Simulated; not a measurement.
# Ga8Ni2Ho2, PBE: a self-consistent calculation at fixed positions

Program: an electronic-structure code (development build), plane waves with its own PAW datasets. The cell is a slab in vacuum. It was generated, and needn't be a real material.

## Input

Lengths are in Å, energies in eV and positions fractional. Keys for the starting density, mixing and convergence are left out.

```yaml
crystal:
  lattice:
    - [6.956398, 0.0, 0.0]
    - [0.012679, 4.128621, 0.0]
    - [0.0, 0.0, 18.271483]
  atoms:
    - { symbol: Ga, position: [0.999677, 0.272222, 0.213813] }
    - { symbol: Ga, position: [0.501324, 0.284022, 0.209836] }
    - { symbol: Ga, position: [0.971557, 0.311915, 0.363842] }
    - { symbol: Ga, position: [0.451859, 0.265201, 0.05685] }
    - { symbol: Ga, position: [0.038219, 0.24358, 0.055417] }
    - { symbol: Ga, position: [0.567044, 0.316451, 0.365074] }
    - { symbol: Ni, position: [0.75494, 0.81525, 0.40187] }
    - { symbol: Ni, position: [0.263176, 0.754741, 0.022515] }
    - { symbol: Ho, position: [0.754566, 0.766271, 0.110924] }
    - { symbol: Ho, position: [0.267626, 0.802661, 0.315121] }
    - { symbol: Ga, position: [0.759726, 0.801668, 0.272668] }
    - { symbol: Ga, position: [0.26729, 0.757619, 0.150601] }
kpoints:
  mp_grid: { grid: [3, 4, 1], shift: [0.0, 0.0, 0.0] }
magnetization:
  spin_polarized: false
scf:
  occupations: { method: fermi_dirac }
  lower_state_search: "off"
hamiltonian:
  pseudopotentials: { kind: paw }
  xc: pbe
basis:
  ecutwfc: 420
```

## Result

- Free energy: -64578.5674 eV per cell, -5381.5473 eV per atom (its zero depends on the PAW datasets)
- Energy extrapolated to zero smearing: -64577.7957 eV per cell
- Valence electrons: 182
- k-points at the start of the run: 7
- Spin: not polarised

Electrons near each atom are the smooth valence density's integral over a sphere (radii in Å: Ga 1.40, Ni 1.38, Ho 1.40). The spheres may overlap, only waves up to 11 Å⁻¹ are summed, and the values aren't ionic charges.

| Atom | Electrons |
|---|---|
| Ga 1 | 11.88 |
| Ga 2 | 11.90 |
| Ga 3 | 11.94 |
| Ga 4 | 11.95 |
| Ga 5 | 11.89 |
| Ga 6 | 11.95 |
| Ni 7 | 17.45 |
| Ni 8 | 17.46 |
| Ho 9 | 18.94 |
| Ho 10 | 18.93 |
| Ga 11 | 11.99 |
| Ga 12 | 11.98 |

Long-wave Fourier components of the smooth valence density, as its integral over the cell times exp(-iG·r), in electrons:

| h k l | d, Å | Re | Im |
|---|---|---|---|
| 0 0 1 | 18.271 | 29.7 | -121 |
| 0 0 2 | 9.136 | -9.77 | -4.68 |
| 1 0 0 | 6.956 | -1.95 | 0.95 |
| 1 0 1 | 6.501 | 5.62 | -26.6 |
| 1 0 -1 | 6.501 | -9.60 | -28.7 |
| 0 0 3 | 6.090 | 37.2 | -41.3 |
| 1 0 2 | 5.535 | -14.2 | -6.36 |
| 1 0 -2 | 5.535 | 13.8 | -9.56 |
| 1 0 3 | 4.582 | 14.3 | -16.7 |
| 1 0 -3 | 4.582 | -14.2 | -17.2 |
| 0 0 4 | 4.568 | -20.6 | -30.1 |
| 0 1 0 | 4.129 | 4.80 | 20.2 |
| 0 1 1 | 4.027 | 9.60 | -0.35 |
| 0 1 -1 | 4.027 | -12.6 | 6.04 |

This state isn't known to be the ground state.
